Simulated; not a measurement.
# PbGe2O5, BLYP: a self-consistent calculation at fixed positions

Program: an electronic-structure code (development build), plane waves with its own PAW datasets. The cell is a crystal's, with a point defect. It was generated, and needn't be a real material.

## Input

Lengths are in Å, energies in eV and positions fractional. Keys for the starting density, mixing and convergence are left out.

```yaml
crystal:
  lattice:
    - [-0.000246, 3.856611, -0.02853]
    - [5.035308, -1.928629, 0.0499]
    - [2.774448, 0.050195, -6.628278]
  atoms:
    - { symbol: Pb, position: [0.963279, 0.97351, 0.001226] }
    - { symbol: Ge, position: [0.805272, 0.568591, 0.656041] }
    - { symbol: Ge, position: [0.194124, 0.440117, 0.350068] }
    - { symbol: O, position: [0.336623, 0.687125, 0.107676] }
    - { symbol: O, position: [0.944499, 0.924885, 0.734749] }
    - { symbol: O, position: [0.040791, 0.087862, 0.299041] }
    - { symbol: O, position: [0.633614, 0.370199, 0.434638] }
    - { symbol: O, position: [0.30184, 0.598418, 0.54184] }
kpoints:
  mp_grid: { grid: [5, 4, 3], shift: [0.5, 0.5, 0.0] }
magnetization:
  spin_polarized: false
scf:
  occupations: { method: fermi_dirac }
  lower_state_search: "off"
hamiltonian:
  pseudopotentials: { kind: paw }
  xc: blyp
basis:
  ecutwfc: 420
```

## Result

- Free energy: -23386.1324 eV per cell, -2923.2665 eV per atom (its zero depends on the PAW datasets)
- Energy extrapolated to zero smearing: -23386.0785 eV per cell
- Valence electrons: 72
- k-points at the start of the run: 30
- Spin: not polarised

Electrons near each atom are the smooth valence density's integral over a sphere (radii in Å: Pb 1.40, Ge 1.40, O 0.95). The spheres may overlap, only waves up to 11 Å⁻¹ are summed, and the values aren't ionic charges.

| Atom | Electrons |
|---|---|
| Pb 1 | 11.98 |
| Ge 2 | 12.74 |
| Ge 3 | 14.20 |
| O 4 | 5.74 |
| O 5 | 5.57 |
| O 6 | 5.48 |
| O 7 | 5.62 |
| O 8 | 5.69 |

Long-wave Fourier components of the smooth valence density, as its integral over the cell times exp(-iG·r), in electrons:

| h k l | d, Å | Re | Im |
|---|---|---|---|
| 0 0 1 | 6.647 | -11.1 | -3.94 |
| 0 1 1 | 4.757 | 14.6 | 8.52 |
| 0 1 0 | 4.658 | -11.5 | 6.01 |
| 1 -1 0 | 3.571 | 14.4 | 5.19 |
| 1 0 0 | 3.556 | 17.2 | -2.81 |
| 0 1 2 | 3.379 | 18.4 | 4.14 |
| 1 0 1 | 3.365 | -13.4 | 2.73 |
| 1 -1 -1 | 3.334 | -12.4 | 0.48 |
| 0 0 2 | 3.324 | 0.96 | -1.60 |
| 0 1 -1 | 3.275 | 32.2 | 4.04 |
| 1 -1 1 | 2.986 | 21.5 | 4.90 |
| 1 0 -1 | 2.947 | 21.2 | -2.20 |
| 1 0 2 | 2.647 | 2.60 | 0.51 |
| 1 -1 -2 | 2.610 | 6.24 | -1.61 |

This state isn't known to be the ground state.
